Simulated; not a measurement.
# Mo3In2O16Rb2, a composed functional: a self-consistent calculation at fixed positions

Program: an electronic-structure code (development build), plane waves with its own PAW datasets. The cell is a crystal's, with a point defect. It was generated, and needn't be a real material.

## Input

Lengths are in Å, energies in eV and positions fractional. Keys for the starting density, mixing and convergence are left out.

```yaml
crystal:
  lattice:
    - [8.429864, 4.830678, 0.083959]
    - [-2.823087, 4.853423, 0.011587]
    - [0.047421, 0.044911, 7.355603]
  atoms:
    - { symbol: Mo, position: [0.16876, 0.507271, 0.237173] }
    - { symbol: Mo, position: [0.663338, 0.994995, 0.238337] }
    - { symbol: Mo, position: [0.827916, 0.505502, 0.761171] }
    - { symbol: In, position: [0.001494, 0.990708, 0.999442] }
    - { symbol: In, position: [0.505704, 0.489468, 0.004059] }
    - { symbol: O, position: [0.163819, 0.495785, 0.499433] }
    - { symbol: O, position: [0.663422, 0.006987, 0.491301] }
    - { symbol: O, position: [0.337356, 0.991004, 0.512646] }
    - { symbol: O, position: [0.835837, 0.50486, 0.50393] }
    - { symbol: Rb, position: [0.000126, 0.010383, 0.497612] }
    - { symbol: Rb, position: [0.503051, 0.509045, 0.50397] }
    - { symbol: O, position: [0.070882, 0.225849, 0.173843] }
    - { symbol: O, position: [0.574227, 0.720274, 0.165294] }
    - { symbol: O, position: [0.346011, 0.505784, 0.176323] }
    - { symbol: O, position: [0.844588, 0.006393, 0.166646] }
    - { symbol: O, position: [0.077, 0.779949, 0.174271] }
    - { symbol: O, position: [0.577673, 0.271251, 0.165131] }
    - { symbol: O, position: [0.150608, 0.009726, 0.828833] }
    - { symbol: O, position: [0.650993, 0.498619, 0.822521] }
    - { symbol: O, position: [0.424172, 0.26861, 0.825234] }
    - { symbol: O, position: [0.922819, 0.783046, 0.827729] }
    - { symbol: O, position: [0.423939, 0.731404, 0.824862] }
    - { symbol: O, position: [0.923862, 0.222108, 0.828084] }
kpoints:
  mp_grid: { grid: [2, 3, 3], shift: [0.5, 0.0, 0.5] }
magnetization:
  spin_polarized: false
scf:
  occupations: { method: methfessel_paxton, width: 0.0308 }
  lower_state_search: "off"
hamiltonian:
  pseudopotentials: { kind: paw }
  xc: { exchange: r2scan, correlation: pbe }
basis:
  ecutwfc: 500
```

## Result

- Free energy: -41756.0510 eV per cell, -1815.4805 eV per atom (its zero depends on the PAW datasets)
- Energy extrapolated to zero smearing: -41756.0500 eV per cell
- Valence electrons: 182
- k-points at the start of the run: 9
- Spin: not polarised

Electrons near each atom are the smooth valence density's integral over a sphere (radii in Å: Mo 1.40, In 1.40, O 0.95, Rb 1.40). The spheres may overlap, only waves up to 11 Å⁻¹ are summed, and the values aren't ionic charges.

| Atom | Electrons |
|---|---|
| Mo 1 | 13.48 |
| Mo 2 | 13.52 |
| Mo 3 | 13.45 |
| In 4 | 12.86 |
| In 5 | 12.78 |
| O 6 | 5.50 |
| O 7 | 5.57 |
| O 8 | 5.13 |
| O 9 | 5.56 |
| Rb 10 | 7.51 |
| Rb 11 | 7.51 |
| O 12 | 5.75 |
| O 13 | 5.83 |
| O 14 | 5.85 |
| O 15 | 5.81 |
| O 16 | 5.84 |
| O 17 | 5.85 |
| O 18 | 5.40 |
| O 19 | 5.87 |
| O 20 | 5.36 |
| O 21 | 5.80 |
| O 22 | 5.32 |
| O 23 | 5.73 |

Long-wave Fourier components of the smooth valence density, as its integral over the cell times exp(-iG·r), in electrons:

| h k l | d, Å | Re | Im |
|---|---|---|---|
| 1 0 0 | 9.715 | 5.68 | 11.7 |
| 0 0 1 | 7.355 | 19.7 | -11.6 |
| 1 0 1 | 5.913 | -9.47 | 6.48 |
| 1 0 -1 | 5.816 | 10.1 | -4.15 |
| 0 1 0 | 5.615 | -10.3 | 0.61 |
| 1 -1 0 | 4.875 | 24.4 | 8.41 |
| 2 0 0 | 4.857 | 24.5 | -10.7 |
| 1 1 0 | 4.847 | 25.2 | 8.53 |
| 0 1 1 | 4.472 | 0.93 | -9.69 |
| 0 1 -1 | 4.454 | -0.31 | 9.03 |
| 2 0 1 | 4.086 | -14.1 | 2.57 |
| 1 -1 1 | 4.073 | 62.7 | 4.70 |
| 1 1 1 | 4.070 | 62.3 | 5.58 |
| 1 -1 -1 | 4.054 | -13.0 | -7.15 |

This state isn't known to be the ground state.
